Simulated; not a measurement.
# LaMnF3, a composed functional: a self-consistent calculation at fixed positions

Program: an electronic-structure code (development build), plane waves with its own PAW datasets. The cell is a known structure type with other elements put in, at an estimated volume. It was generated, and needn't be a real material.

## Input

Lengths are in Å, energies in eV and positions fractional. Keys for the starting density, mixing and convergence are left out.

```yaml
crystal:
  lattice:
    - [3.95390429, 0.0, 0.0]
    - [0.0, 3.95390429, 0.0]
    - [0.0, 0.0, 3.95390429]
  atoms:
    - { symbol: La, position: [0.0, 0.0, 0.0] }
    - { symbol: Mn, position: [0.5, 0.5, 0.5] }
    - { symbol: F, position: [0.0, 0.5, 0.5] }
    - { symbol: F, position: [0.5, 0.0, 0.5] }
    - { symbol: F, position: [0.5, 0.5, 0.0] }
kpoints:
  mp_grid: { grid: [5, 5, 5], shift: [0.5, 0.5, 0.5] }
magnetization:
  spin_polarized: false
scf:
  occupations: { method: fermi_dirac }
  lower_state_search: "off"
hamiltonian:
  pseudopotentials: { kind: paw }
  xc: { exchange: { slater: 0.75, b88: 0.25 }, correlation: pbe }
basis:
  ecutwfc: 420
```

## Result

- Free energy: -12287.5039 eV per cell, -2457.5008 eV per atom (its zero depends on the PAW datasets)
- Energy extrapolated to zero smearing: -12287.3964 eV per cell
- Valence electrons: 47
- k-points at the start of the run: 10
- Spin: not polarised

Electrons near each atom are the smooth valence density's integral over a sphere (radii in Å: La 1.40, Mn 1.40, F 0.96). The spheres may overlap, only waves up to 11 Å⁻¹ are summed, and the values aren't ionic charges.

| Atom | Electrons |
|---|---|
| La 1 | 8.24 |
| Mn 2 | 15.40 |
| F 3 | 6.71 |
| F 4 | 6.71 |
| F 5 | 6.71 |

Long-wave Fourier components of the smooth valence density, as its integral over the cell times exp(-iG·r), in electrons:

| h k l | d, Å | Re | Im |
|---|---|---|---|
| 0 0 1 | 3.954 | -12.1 | 0.00 |
| 0 1 0 | 3.954 | -12.1 | 0.00 |
| 1 0 0 | 3.954 | -12.1 | 0.00 |
| 0 1 1 | 2.796 | 8.39 | 0.00 |
| 0 1 -1 | 2.796 | 8.39 | 0.00 |
| 1 0 1 | 2.796 | 8.39 | 0.00 |
| 1 0 -1 | 2.796 | 8.39 | 0.00 |
| 1 1 0 | 2.796 | 8.39 | 0.00 |
| 1 -1 0 | 2.796 | 8.39 | 0.00 |
| 1 1 1 | 2.283 | 7.00 | 0.00 |
| 1 1 -1 | 2.283 | 7.00 | 0.00 |
| 1 -1 1 | 2.283 | 7.00 | 0.00 |
| 1 -1 -1 | 2.283 | 7.00 | 0.00 |
| 0 0 2 | 1.977 | 20.5 | 0.00 |

This state isn't known to be the ground state.
